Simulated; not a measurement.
# O7Be6Sr2, a composed functional: a self-consistent calculation at fixed positions

Program: an electronic-structure code (development build), plane waves with its own PAW datasets. The cell is a crystal's, with a point defect. It was generated, and needn't be a real material.

## Input

Lengths are in Å, energies in eV and positions fractional. Keys for the starting density, mixing and convergence are left out.

```yaml
crystal:
  lattice:
    - [4.615465, -0.104796, -0.111222]
    - [-2.398488, 4.007504, 0.049215]
    - [-0.216099, -0.01435, 8.953645]
  atoms:
    - { symbol: O, position: [0.667237, 0.329035, 0.251701] }
    - { symbol: O, position: [0.325223, 0.668674, 0.748883] }
    - { symbol: Be, position: [0.997871, 0.992091, 0.003174] }
    - { symbol: Be, position: [0.01435, 0.007486, 0.503535] }
    - { symbol: O, position: [0.662423, 0.995553, 0.997299] }
    - { symbol: O, position: [0.334026, 0.332951, 0.50198] }
    - { symbol: O, position: [0.002892, 0.67417, 0.002341] }
    - { symbol: O, position: [0.665624, 0.002631, 0.500167] }
    - { symbol: O, position: [0.334626, 0.329357, 0.998121] }
    - { symbol: Sr, position: [0.333809, 0.671928, 0.246978] }
    - { symbol: Sr, position: [0.672567, 0.340735, 0.753584] }
    - { symbol: Be, position: [0.323495, 0.663271, 0.571961] }
    - { symbol: Be, position: [0.333965, 0.665506, 0.922241] }
    - { symbol: Be, position: [0.675825, 0.33176, 0.073059] }
    - { symbol: Be, position: [0.663342, 0.33299, 0.427383] }
kpoints:
  mp_grid: { grid: [5, 5, 2], shift: [0.5, 0.5, 0.0] }
magnetization:
  spin_polarized: false
scf:
  occupations: { method: fermi_dirac, width: 0.0156 }
  lower_state_search: "off"
hamiltonian:
  pseudopotentials: { kind: paw }
  xc:
    exchange: { pbe: { weight: 1.0, kappa: 0.876, mu: 0.2172 } }
    correlation: lda
basis:
  ecutwfc: 420
```

## Result

- Free energy: -11798.7297 eV per cell, -786.5820 eV per atom (its zero depends on the PAW datasets)
- Energy extrapolated to zero smearing: -11798.7297 eV per cell
- Valence electrons: 74
- k-points at the start of the run: 26
- Spin: not polarised

Electrons near each atom are the smooth valence density's integral over a sphere (radii in Å: O 0.95, Be 1.31, Sr 1.40). The spheres may overlap, only waves up to 11 Å⁻¹ are summed, and the values aren't ionic charges.

| Atom | Electrons |
|---|---|
| O 1 | 5.85 |
| O 2 | 5.87 |
| Be 3 | 5.09 |
| Be 4 | 3.94 |
| O 5 | 5.93 |
| O 6 | 5.93 |
| O 7 | 5.94 |
| O 8 | 5.88 |
| O 9 | 5.92 |
| Sr 10 | 8.08 |
| Sr 11 | 8.09 |
| Be 12 | 3.64 |
| Be 13 | 4.51 |
| Be 14 | 4.35 |
| Be 15 | 3.73 |

Long-wave Fourier components of the smooth valence density, as its integral over the cell times exp(-iG·r), in electrons:

| h k l | d, Å | Re | Im |
|---|---|---|---|
| 0 0 1 | 8.946 | 6.02 | 0.20 |
| 0 0 2 | 4.473 | 7.81 | 0.06 |
| 1 -1 0 | 4.062 | -9.71 | 3.70 |
| 0 1 0 | 3.952 | -8.53 | -3.99 |
| 1 0 0 | 3.904 | -16.1 | -0.24 |
| 1 -1 -1 | 3.756 | -2.30 | -4.49 |
| 1 -1 1 | 3.644 | -2.41 | -4.11 |
| 1 0 -1 | 3.636 | 4.36 | -0.24 |
| 0 1 -1 | 3.622 | -2.06 | 4.90 |
| 0 1 1 | 3.608 | -2.39 | 4.09 |
| 1 0 1 | 3.522 | 4.95 | 0.21 |
| 1 -1 -2 | 3.069 | 12.6 | 3.71 |
| 1 0 -2 | 3.006 | 5.55 | 0.19 |
| 0 0 3 | 2.982 | 4.12 | 0.40 |

This state isn't known to be the ground state.
